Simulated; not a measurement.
# MnF2, PBE: a self-consistent calculation at fixed positions

Program: an electronic-structure code (development build), plane waves with its own PAW datasets. The cell is a known structure type with other elements put in, then strained and with its atoms displaced. It was generated, and needn't be a real material.

## Input

Lengths are in Å, energies in eV and positions fractional. Keys for the starting density, mixing and convergence are left out.

```yaml
crystal:
  lattice:
    - [0.010353, 2.528575, 2.509298]
    - [2.514858, 0.01723, 2.502422]
    - [2.527524, 2.534364, 0.004564]
  atoms:
    - { symbol: Mn, position: [0.947502, 0.019961, 0.030839] }
    - { symbol: F, position: [0.256891, 0.342586, 0.155144] }
    - { symbol: F, position: [0.752303, 0.685345, 0.806307] }
kpoints:
  mp_grid: { grid: [6, 6, 6], shift: [0.5, 0.0, 0.5] }
magnetization:
  spin_polarized: true
scf:
  occupations: { method: fermi_dirac, width: 0.0112 }
hamiltonian:
  pseudopotentials: { kind: paw }
  xc: pbe
basis:
  ecutwfc: 420
```

## Result

- Free energy: -5515.7747 eV per cell, -1838.5916 eV per atom (its zero depends on the PAW datasets)
- Energy extrapolated to zero smearing: -5515.7747 eV per cell
- Valence electrons: 29
- k-points at the start of the run: 108
- Spin: collinear
- Total spin moment of the cell: about 5.0 μB

Electrons near each atom are the smooth valence density's integral over a sphere (radii in Å: Mn 1.40, F 0.96). The spheres may overlap, only waves up to 11 Å⁻¹ are summed, and the values aren't ionic charges. The spin moments are the program's own, from other spheres that don't overlap.

| Atom | Electrons | Spin moment, μB |
|---|---|---|
| Mn 1 | 14.40 | 3.94 |
| F 2 | 6.80 | 0.12 |
| F 3 | 6.79 | 0.12 |

Long-wave Fourier components of the smooth valence density, as its integral over the cell times exp(-iG·r), in electrons:

| h k l | d, Å | Re | Im |
|---|---|---|---|
| 1 1 1 | 2.915 | 10.5 | 0.11 |
| 0 0 1 | 2.908 | 14.9 | -1.35 |
| 1 0 0 | 2.900 | 9.45 | 3.28 |
| 0 1 0 | 2.889 | 4.96 | -0.82 |
| 1 0 1 | 2.523 | 0.35 | 0.44 |
| 0 1 1 | 2.516 | -1.08 | -3.24 |
| 1 1 0 | 2.504 | 0.48 | 2.88 |
| 1 1 2 | 1.790 | 13.0 | -0.45 |
| 2 1 1 | 1.781 | 13.3 | 2.08 |
| 1 0 -1 | 1.776 | 11.9 | 2.46 |
| 1 2 1 | 1.774 | 12.6 | -1.26 |
| 1 -1 0 | 1.773 | 12.2 | 3.31 |
| 0 1 -1 | 1.773 | 10.6 | -0.35 |
| 2 1 2 | 1.525 | 7.70 | 1.02 |

This state isn't known to be the ground state.
